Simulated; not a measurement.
# Sn2As4Zn2, r2SCAN: a self-consistent calculation at fixed positions

Program: an electronic-structure code (development build), plane waves with its own PAW datasets. The cell is a slab in vacuum. It was generated, and needn't be a real material.

## Input

Lengths are in Å, energies in eV and positions fractional. Keys for the starting density, mixing and convergence are left out.

```yaml
crystal:
  lattice:
    - [10.997905, 0.0, 0.0]
    - [1.572175, 5.670479, 0.0]
    - [0.0, 0.0, 19.677905]
  atoms:
    - { symbol: Sn, position: [0.273784, 0.340198, 0.50954753] }
    - { symbol: Sn, position: [0.638539, 0.177965, 0.47791255] }
    - { symbol: As, position: [0.035987, 0.268216, 0.56174467] }
    - { symbol: As, position: [0.686997, 0.393967, 0.56804345] }
    - { symbol: As, position: [0.846106, 0.799269, 0.44240406] }
    - { symbol: As, position: [0.431684, 0.021319, 0.50398339] }
    - { symbol: Zn, position: [0.040387, 0.996618, 0.43195655] }
    - { symbol: Zn, position: [0.868205, 0.599371, 0.56156694] }
kpoints:
  mp_grid: { grid: [2, 3, 1], shift: [0.0, 0.5, 0.0] }
magnetization:
  spin_polarized: false
scf:
  occupations: { method: fermi_dirac }
  lower_state_search: "off"
hamiltonian:
  pseudopotentials: { kind: paw }
  xc: r2scan
efield:
  axis: 3
  dipole_correction: true
  amplitude: 0.019
basis:
  ecutwfc: 500
```

## Result

- Free energy: -38178.9393 eV per cell, -4772.3674 eV per atom (its zero depends on the PAW datasets)
- Energy extrapolated to zero smearing: -38178.8414 eV per cell
- Valence electrons: 112
- k-points at the start of the run: 4
- Spin: not polarised

Electrons near each atom are the smooth valence density's integral over a sphere (radii in Å: Sn 1.40, As 1.40, Zn 1.40). The spheres may overlap, only waves up to 11 Å⁻¹ are summed, and the values aren't ionic charges.

| Atom | Electrons |
|---|---|
| Sn 1 | 12.33 |
| Sn 2 | 12.25 |
| As 3 | 13.81 |
| As 4 | 13.99 |
| As 5 | 13.76 |
| As 6 | 14.17 |
| Zn 7 | 10.78 |
| Zn 8 | 11.17 |

Long-wave Fourier components of the smooth valence density, as its integral over the cell times exp(-iG·r), in electrons:

| h k l | d, Å | Re | Im |
|---|---|---|---|
| 0 0 1 | 19.678 | -105 | 5.40 |
| 1 0 0 | 10.598 | 12.0 | 18.7 |
| 0 0 2 | 9.839 | 86.1 | -9.49 |
| 1 0 1 | 9.331 | -11.5 | -17.2 |
| 1 0 -1 | 9.331 | -7.36 | -15.5 |
| 1 0 2 | 7.211 | 5.59 | 11.2 |
| 1 0 -2 | 7.211 | -0.88 | 8.63 |
| 0 0 3 | 6.559 | -59.8 | 11.4 |
| 0 1 0 | 5.670 | 6.04 | -24.3 |
| 1 1 0 | 5.669 | -17.8 | 1.34 |
| 1 0 3 | 5.577 | 4.46 | -2.19 |
| 1 0 -3 | 5.577 | 10.4 | 0.03 |
| 0 1 1 | 5.449 | 3.34 | 8.98 |
| 0 1 -1 | 5.449 | -16.2 | 37.9 |

This state isn't known to be the ground state.
